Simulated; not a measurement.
# PtCl6K, a composed functional: a self-consistent calculation at fixed positions

Program: an electronic-structure code (development build), plane waves with its own PAW datasets. The cell is a known structure type with other elements put in, at an estimated volume. It was generated, and needn't be a real material.

## Input

Lengths are in Å, energies in eV and positions fractional. Keys for the starting density, mixing and convergence are left out.

```yaml
crystal:
  lattice:
    - [6.639806, 0.0, 0.0]
    - [-3.319903, 5.750249, 0.0]
    - [-3.319903, 1.91675, 6.242773]
  atoms:
    - { symbol: Pt, position: [0.0, 0.0, 0.0] }
    - { symbol: Cl, position: [0.245, 0.095, 0.79] }
    - { symbol: Cl, position: [0.905, 0.36, 0.79] }
    - { symbol: Cl, position: [0.64, 0.755, 0.79] }
    - { symbol: Cl, position: [0.755, 0.905, 0.21] }
    - { symbol: Cl, position: [0.095, 0.64, 0.21] }
    - { symbol: Cl, position: [0.36, 0.245, 0.21] }
    - { symbol: K, position: [0.5, 0.5, 0.5] }
kpoints:
  mp_grid: { grid: [4, 4, 3], shift: [0.5, 0.5, 0.0] }
magnetization:
  spin_polarized: false
scf:
  occupations: { method: fermi_dirac }
  lower_state_search: "off"
hamiltonian:
  pseudopotentials: { kind: paw }
  xc: { exchange: r2scan, correlation: pbesol }
basis:
  ecutwfc: 500
```

## Result

- Free energy: -20621.6064 eV per cell, -2577.7008 eV per atom (its zero depends on the PAW datasets)
- Energy extrapolated to zero smearing: -20621.4646 eV per cell
- Valence electrons: 69
- k-points at the start of the run: 24
- Spin: not polarised

Electrons near each atom are the smooth valence density's integral over a sphere (radii in Å: Pt 1.40, Cl 1.28, K 1.40). The spheres may overlap, only waves up to 11 Å⁻¹ are summed, and the values aren't ionic charges.

| Atom | Electrons |
|---|---|
| Pt 1 | 16.78 |
| Cl 2 | 6.16 |
| Cl 3 | 6.16 |
| Cl 4 | 6.16 |
| Cl 5 | 6.16 |
| Cl 6 | 6.16 |
| Cl 7 | 6.16 |
| K 8 | 7.91 |

Long-wave Fourier components of the smooth valence density, as its integral over the cell times exp(-iG·r), in electrons:

| h k l | d, Å | Re | Im |
|---|---|---|---|
| 0 0 1 | 6.243 | 17.0 | 0.00 |
| 1 0 0 | 5.497 | 10.3 | 0.00 |
| 0 1 0 | 5.497 | 10.3 | 0.00 |
| 1 -1 -1 | 5.497 | 10.3 | 0.00 |
| 0 1 1 | 4.900 | 25.2 | 0.00 |
| 1 0 -1 | 4.900 | 25.2 | 0.00 |
| 1 -1 0 | 4.900 | 25.2 | 0.00 |
| 1 0 1 | 3.631 | 15.7 | 0.00 |
| 1 -1 -2 | 3.631 | 15.7 | 0.00 |
| 0 1 -1 | 3.631 | 15.7 | 0.00 |
| 1 1 0 | 3.320 | 5.90 | 0.00 |
| 2 -1 -1 | 3.320 | 5.90 | 0.00 |
| 1 -2 -1 | 3.320 | 5.90 | 0.00 |
| 0 1 2 | 3.139 | 5.45 | 0.00 |

This state isn't known to be the ground state.
